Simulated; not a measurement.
# K2OsO2Cl4, LC-ωPBE: a self-consistent calculation at fixed positions

Program: an electronic-structure code (development build), plane waves with its own PAW datasets. The cell matches entry 2310430 of the Crystallography Open Database, at 0.983 times its volume per atom.

## Input

Lengths are in Å, energies in eV and positions fractional. Keys for the starting density, mixing and convergence are left out.

```yaml
crystal:
  lattice:
    - [-3.475066, 3.475066, 4.350419]
    - [3.475066, -3.475066, 4.350419]
    - [3.475066, 3.475066, -4.350419]
  atoms:
    - { symbol: K, position: [0.75, 0.25, 0.5] }
    - { symbol: K, position: [0.25, 0.75, 0.5] }
    - { symbol: Os, position: [0.0, 0.0, 0.0] }
    - { symbol: O, position: [0.1999, 0.1999, 0.0] }
    - { symbol: O, position: [0.8001, 0.8001, 0.0] }
    - { symbol: Cl, position: [0.2406, 0.2406, 0.4812] }
    - { symbol: Cl, position: [0.2406, 0.7594, 0.0] }
    - { symbol: Cl, position: [0.7594, 0.7594, 0.5188] }
    - { symbol: Cl, position: [0.7594, 0.2406, 0.0] }
kpoints:
  mp_grid: { grid: [2, 2, 2], shift: [0, 0, 0] }
magnetization:
  spin_polarized: false
scf:
  occupations: { method: fermi_dirac }
hamiltonian:
  pseudopotentials: { kind: paw }
  xc: lc_wpbe
basis:
  ecutwfc: 420
```

## Result

The hybrid ran on the mesh above. Its free energy and density were then corrected to a 4×4×4 mesh, by adding the change that a PBE run showed between the two meshes.

- Free energy: -19920.9841 eV per cell, -2213.4427 eV per atom (its zero depends on the PAW datasets)
- Valence electrons: 74
- k-points at the start of the run: 4
- Spin: not polarised

Electrons near each atom are the smooth valence density's integral over a sphere (radii in Å: K 1.40, Os 1.40, O 0.95, Cl 1.28). The spheres may overlap, only waves up to 11 Å⁻¹ are summed, and the values aren't ionic charges.

| Atom | Electrons |
|---|---|
| K 1 | 7.80 |
| K 2 | 7.80 |
| Os 3 | 15.82 |
| O 4 | 5.71 |
| O 5 | 5.71 |
| Cl 6 | 6.30 |
| Cl 7 | 6.30 |
| Cl 8 | 6.30 |
| Cl 9 | 6.30 |

Long-wave Fourier components of the smooth valence density, as its integral over the cell times exp(-iG·r), in electrons:

| h k l | d, Å | Re | Im |
|---|---|---|---|
| 0 1 0 | 5.430 | 17.6 | 0.00 |
| 0 1 -1 | 5.430 | 17.6 | 0.00 |
| 1 0 0 | 5.430 | 17.6 | 0.00 |
| 1 0 -1 | 5.430 | 17.6 | 0.00 |
| 0 0 1 | 4.915 | 9.50 | 0.00 |
| 1 -1 0 | 4.915 | 9.50 | 0.00 |
| 1 1 -1 | 4.350 | 10.5 | 0.00 |
| 1 -1 1 | 3.475 | 14.1 | 0.00 |
| 1 -1 -1 | 3.475 | 14.1 | 0.00 |
| 0 2 -1 | 3.257 | 12.7 | 0.00 |
| 1 1 0 | 3.257 | 12.7 | 0.00 |
| 1 1 -2 | 3.257 | 12.7 | 0.00 |
| 2 0 -1 | 3.257 | 12.7 | 0.00 |
| 0 1 1 | 2.927 | 10.4 | 0.00 |

This state isn't known to be the ground state.
